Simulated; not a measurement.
# Sb4Pr2, a composed functional: a self-consistent calculation at fixed positions

Program: an electronic-structure code (development build), plane waves with its own PAW datasets. The cell is a known structure type with other elements put in, at an estimated volume. It was generated, and needn't be a real material.

## Input

Lengths are in Å, energies in eV and positions fractional. Keys for the starting density, mixing and convergence are left out.

```yaml
crystal:
  lattice:
    - [0.0, 4.634275, 0.0]
    - [4.634275, 0.0, 0.0]
    - [2.317138, 2.317138, -7.636276]
  atoms:
    - { symbol: Sb, position: [0.4167, 0.4167, 0.1666] }
    - { symbol: Sb, position: [0.1667, 0.6667, 0.6666] }
    - { symbol: Sb, position: [0.3333, 0.8333, 0.3334] }
    - { symbol: Sb, position: [0.5833, 0.5833, 0.8334] }
    - { symbol: Pr, position: [0.0, 0.0, 0.0] }
    - { symbol: Pr, position: [0.75, 0.25, 0.5] }
kpoints:
  mp_grid: { grid: [3, 3, 1], shift: [0, 0, 0] }
magnetization:
  spin_polarized: false
scf:
  occupations: { method: fermi_dirac }
hamiltonian:
  pseudopotentials: { kind: paw }
  xc: { preset: r2scan0, exx: 0.093 }
basis:
  ecutwfc: 500
```

## Result

The hybrid ran on the mesh above. Its free energy and density were then corrected to a 4×4×3 mesh, by adding the change that an r2SCAN run showed between the two meshes.

- Free energy: -39889.3118 eV per cell, -6648.2186 eV per atom (its zero depends on the PAW datasets)
- Valence electrons: 86
- Spin: not polarised

Electrons near each atom are the smooth valence density's integral over a sphere (radii in Å: Sb 1.40, Pr 1.40). The spheres may overlap, only waves up to 11 Å⁻¹ are summed, and the values aren't ionic charges.

| Atom | Electrons |
|---|---|
| Sb 1 | 13.47 |
| Sb 2 | 13.45 |
| Sb 3 | 13.47 |
| Sb 4 | 13.45 |
| Pr 5 | 10.36 |
| Pr 6 | 10.36 |

Long-wave Fourier components of the smooth valence density, as its integral over the cell times exp(-iG·r), in electrons:

| h k l | d, Å | Re | Im |
|---|---|---|---|
| 0 1 0 | 4.435 | -11.4 | 11.4 |
| 0 1 1 | 4.435 | -11.4 | -11.4 |
| 1 0 1 | 4.435 | -11.4 | 11.4 |
| 1 0 0 | 4.435 | -11.4 | -11.4 |
| 0 0 2 | 3.818 | -6.36 | 0.00 |
| 0 1 2 | 3.427 | 6.52 | -6.52 |
| 0 1 -1 | 3.427 | 6.53 | 6.53 |
| 1 0 2 | 3.427 | 6.54 | 6.54 |
| 1 0 -1 | 3.427 | 6.53 | -6.53 |
| 1 -1 0 | 3.277 | 0.00 | 0.02 |
| 1 1 0 | 3.011 | 28.9 | 0.00 |
| 1 1 2 | 3.011 | 29.0 | 0.00 |
| 1 -1 1 | 3.011 | 28.9 | 0.00 |
| 1 -1 -1 | 3.011 | 28.9 | 0.00 |

This state isn't known to be the ground state.
